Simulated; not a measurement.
# SbCl2Mg, r2SCAN: a self-consistent calculation at fixed positions

Program: an electronic-structure code (development build), plane waves with its own PAW datasets. The cell is a known structure type with other elements put in, then strained and with its atoms displaced. It was generated, and needn't be a real material.

## Input

Lengths are in Å, energies in eV and positions fractional. Keys for the starting density, mixing and convergence are left out.

```yaml
crystal:
  lattice:
    - [0.051809, 3.499727, 3.522016]
    - [3.551253, 0.026627, 3.547199]
    - [3.591953, 3.56561, -0.014074]
  atoms:
    - { symbol: Sb, position: [0.498827, 0.498611, 0.492223] }
    - { symbol: Cl, position: [0.256487, 0.24441, 0.256763] }
    - { symbol: Cl, position: [0.754192, 0.743541, 0.762506] }
    - { symbol: Mg, position: [0.968359, 0.990997, 0.017472] }
kpoints:
  mp_grid: { grid: [5, 5, 4], shift: [0.0, 0.5, 0.5] }
magnetization:
  spin_polarized: false
scf:
  occupations: { method: fermi_dirac }
  lower_state_search: "off"
hamiltonian:
  pseudopotentials: { kind: paw }
  xc: r2scan
basis:
  ecutwfc: 500
```

## Result

- Free energy: -10593.3757 eV per cell, -2648.3439 eV per atom (its zero depends on the PAW datasets)
- Energy extrapolated to zero smearing: -10593.3211 eV per cell
- Valence electrons: 39
- k-points at the start of the run: 50
- Spin: not polarised

Electrons near each atom are the smooth valence density's integral over a sphere (radii in Å: Sb 1.40, Cl 1.28, Mg 1.40). The spheres may overlap, only waves up to 11 Å⁻¹ are summed, and the values aren't ionic charges.

| Atom | Electrons |
|---|---|
| Sb 1 | 12.91 |
| Cl 2 | 6.20 |
| Cl 3 | 6.20 |
| Mg 4 | 8.54 |

Long-wave Fourier components of the smooth valence density, as its integral over the cell times exp(-iG·r), in electrons:

| h k l | d, Å | Re | Im |
|---|---|---|---|
| 0 0 1 | 4.129 | -2.98 | -1.44 |
| 1 1 1 | 4.107 | -3.24 | 0.43 |
| 0 1 0 | 4.066 | -3.11 | 0.36 |
| 1 0 0 | 4.027 | -3.28 | 1.49 |
| 0 1 1 | 3.545 | 8.88 | 0.35 |
| 1 1 0 | 3.542 | 8.62 | 2.03 |
| 1 0 1 | 3.518 | 8.85 | 2.01 |
| 1 1 2 | 2.530 | 19.2 | 0.46 |
| 0 1 -1 | 2.510 | 19.0 | 1.30 |
| 1 2 1 | 2.510 | 18.9 | 1.76 |
| 1 0 -1 | 2.501 | 18.8 | 1.81 |
| 2 1 1 | 2.482 | 18.4 | 2.26 |
| 1 -1 0 | 2.465 | 18.7 | 0.54 |
| 0 1 2 | 2.152 | -0.56 | -1.66 |

This state isn't known to be the ground state.
